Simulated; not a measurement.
# C4Ga4Eu2, PBE: a self-consistent calculation at fixed positions

Program: an electronic-structure code (development build), plane waves with its own PAW datasets. The cell is a known structure type with other elements put in, then strained and with its atoms displaced. It was generated, and needn't be a real material.

## Input

Lengths are in Å, energies in eV and positions fractional. Keys for the starting density, mixing and convergence are left out.

```yaml
crystal:
  lattice:
    - [6.093759, -0.10543, -0.096523]
    - [-0.10543, 6.17984, -0.147351]
    - [-0.064688, -0.098751, 4.11881]
  atoms:
    - { symbol: C, position: [0.151526, 0.671393, 0.511396] }
    - { symbol: C, position: [0.336217, 0.17318, 0.498118] }
    - { symbol: C, position: [0.847993, 0.32659, 0.492762] }
    - { symbol: C, position: [0.663293, 0.826321, 0.517719] }
    - { symbol: Ga, position: [0.376735, 0.848912, 0.527937] }
    - { symbol: Ga, position: [0.12413, 0.354343, 0.482372] }
    - { symbol: Ga, position: [0.623134, 0.140058, 0.502912] }
    - { symbol: Ga, position: [0.864177, 0.63365, 0.495466] }
    - { symbol: Eu, position: [0.994862, 0.010671, 0.021322] }
    - { symbol: Eu, position: [0.499352, 0.493406, 0.98787] }
kpoints:
  mp_grid: { grid: [3, 3, 5], shift: [0.5, 0.0, 0.5] }
magnetization:
  spin_polarized: false
scf:
  occupations: { method: fermi_dirac }
  lower_state_search: "off"
hamiltonian:
  pseudopotentials: { kind: paw }
  xc: pbe
basis:
  ecutwfc: 420
```

## Result

- Free energy: -33647.4369 eV per cell, -3364.7437 eV per atom (its zero depends on the PAW datasets)
- Energy extrapolated to zero smearing: -33646.5956 eV per cell
- Valence electrons: 102
- k-points at the start of the run: 23
- Spin: not polarised

Electrons near each atom are the smooth valence density's integral over a sphere (radii in Å: C 1.06, Ga 1.40, Eu 1.40). The spheres may overlap, only waves up to 11 Å⁻¹ are summed, and the values aren't ionic charges.

| Atom | Electrons |
|---|---|
| C 1 | 4.17 |
| C 2 | 4.13 |
| C 3 | 4.27 |
| C 4 | 4.16 |
| Ga 5 | 13.49 |
| Ga 6 | 13.72 |
| Ga 7 | 13.50 |
| Ga 8 | 13.62 |
| Eu 9 | 14.73 |
| Eu 10 | 14.76 |

Long-wave Fourier components of the smooth valence density, as its integral over the cell times exp(-iG·r), in electrons:

| h k l | d, Å | Re | Im |
|---|---|---|---|
| 0 1 0 | 6.172 | -0.75 | -1.65 |
| 1 0 0 | 6.089 | -0.26 | 0.97 |
| 1 -1 0 | 4.413 | 3.41 | 1.54 |
| 1 1 0 | 4.259 | 2.53 | -1.34 |
| 0 0 1 | 4.114 | -30.2 | 0.26 |
| 0 1 -1 | 3.502 | 3.17 | -0.76 |
| 1 0 -1 | 3.462 | -0.44 | 4.37 |
| 1 0 1 | 3.358 | 0.64 | -4.92 |
| 0 1 1 | 3.349 | -1.96 | -1.20 |
| 0 2 0 | 3.086 | 5.56 | -1.14 |
| 1 1 -1 | 3.046 | 37.3 | 0.53 |
| 2 0 0 | 3.044 | 14.6 | 0.60 |
| 1 -1 1 | 3.026 | 37.7 | -2.33 |
| 1 -1 -1 | 2.993 | 36.6 | 2.40 |

This state isn't known to be the ground state.
